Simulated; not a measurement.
# Sm2Te6, PBE: a self-consistent calculation at fixed positions

Program: an electronic-structure code (development build), plane waves with its own PAW datasets. The cell matches entry 4110943 of the Crystallography Open Database, at 0.985 times its volume per atom.

## Input

Lengths are in Å, energies in eV and positions fractional. Keys for the starting density, mixing and convergence are left out.

```yaml
crystal:
  lattice:
    - [2.15603289, 12.77114837, 0.0]
    - [2.15603289, -12.77114837, 0.0]
    - [0.0, 0.0, -4.32470063]
  atoms:
    - { symbol: Sm, position: [0.16959, 0.83041, 0.75], spin: 5.0 }
    - { symbol: Sm, position: [0.83041, 0.16959, 0.25], spin: -5.0 }
    - { symbol: Te, position: [0.29533, 0.70467, 0.75], spin: 0.0 }
    - { symbol: Te, position: [0.70467, 0.29533, 0.25], spin: 0.0 }
    - { symbol: Te, position: [0.429, 0.571, 0.25], spin: 0.0 }
    - { symbol: Te, position: [0.571, 0.429, 0.75], spin: 0.0 }
    - { symbol: Te, position: [0.07094, 0.92906, 0.25], spin: 0.0 }
    - { symbol: Te, position: [0.92906, 0.07094, 0.75], spin: 0.0 }
kpoints:
  mp_grid: { grid: [4, 4, 4], shift: [0.5, 0.5, 0.0] }
magnetization:
  spin_polarized: true
scf:
  occupations: { method: gaussian, width: 0.1842 }
hamiltonian:
  pseudopotentials: { kind: paw }
  xc: pbe
basis:
  ecutwfc: 420
```

## Result

- Free energy: -58375.8493 eV per cell, -7296.9812 eV per atom (its zero depends on the PAW datasets)
- Energy extrapolated to zero smearing: -58375.7167 eV per cell
- Valence electrons: 128
- k-points at the start of the run: 18
- Spin: collinear
- Total spin moment of the cell: about 0.0 μB

Electrons near each atom are the smooth valence density's integral over a sphere (radii in Å: Sm 1.40, Te 1.40). The spheres may overlap, only waves up to 11 Å⁻¹ are summed, and the values aren't ionic charges. The spin moments are the program's own, from other spheres that don't overlap.

| Atom | Electrons | Spin moment, μB |
|---|---|---|
| Sm 1 | 13.71 | 5.46 |
| Sm 2 | 13.71 | -5.46 |
| Te 3 | 14.19 | 0.08 |
| Te 4 | 14.19 | -0.08 |
| Te 5 | 14.05 | 0.04 |
| Te 6 | 14.05 | -0.04 |
| Te 7 | 14.05 | -0.04 |
| Te 8 | 14.05 | 0.04 |

Long-wave Fourier components of the smooth valence density, as its integral over the cell times exp(-iG·r), in electrons:

| h k l | d, Å | Re | Im |
|---|---|---|---|
| 1 -1 0 | 12.771 | -3.56 | 0.00 |
| 2 -2 0 | 6.386 | -11.8 | 0.00 |
| 3 -3 0 | 4.257 | -16.5 | 0.00 |
| 1 0 0 | 4.252 | 4.19 | 0.00 |
| 0 1 0 | 4.252 | 4.19 | 0.00 |
| 1 -1 1 | 4.096 | 6.05 | 0.00 |
| 1 -1 -1 | 4.096 | -6.05 | 0.00 |
| 2 -1 0 | 3.847 | -4.07 | 0.00 |
| 1 -2 0 | 3.847 | -4.07 | 0.00 |
| 2 -2 1 | 3.581 | 1.50 | 0.00 |
| 2 -2 -1 | 3.581 | -1.50 | 0.00 |
| 3 -2 0 | 3.295 | -9.24 | 0.00 |
| 2 -3 0 | 3.295 | -9.24 | 0.00 |
| 4 -4 0 | 3.193 | -59.8 | 0.00 |

This state isn't known to be the ground state. An open f shell has many self-consistent states, and a run often ends in a higher one.
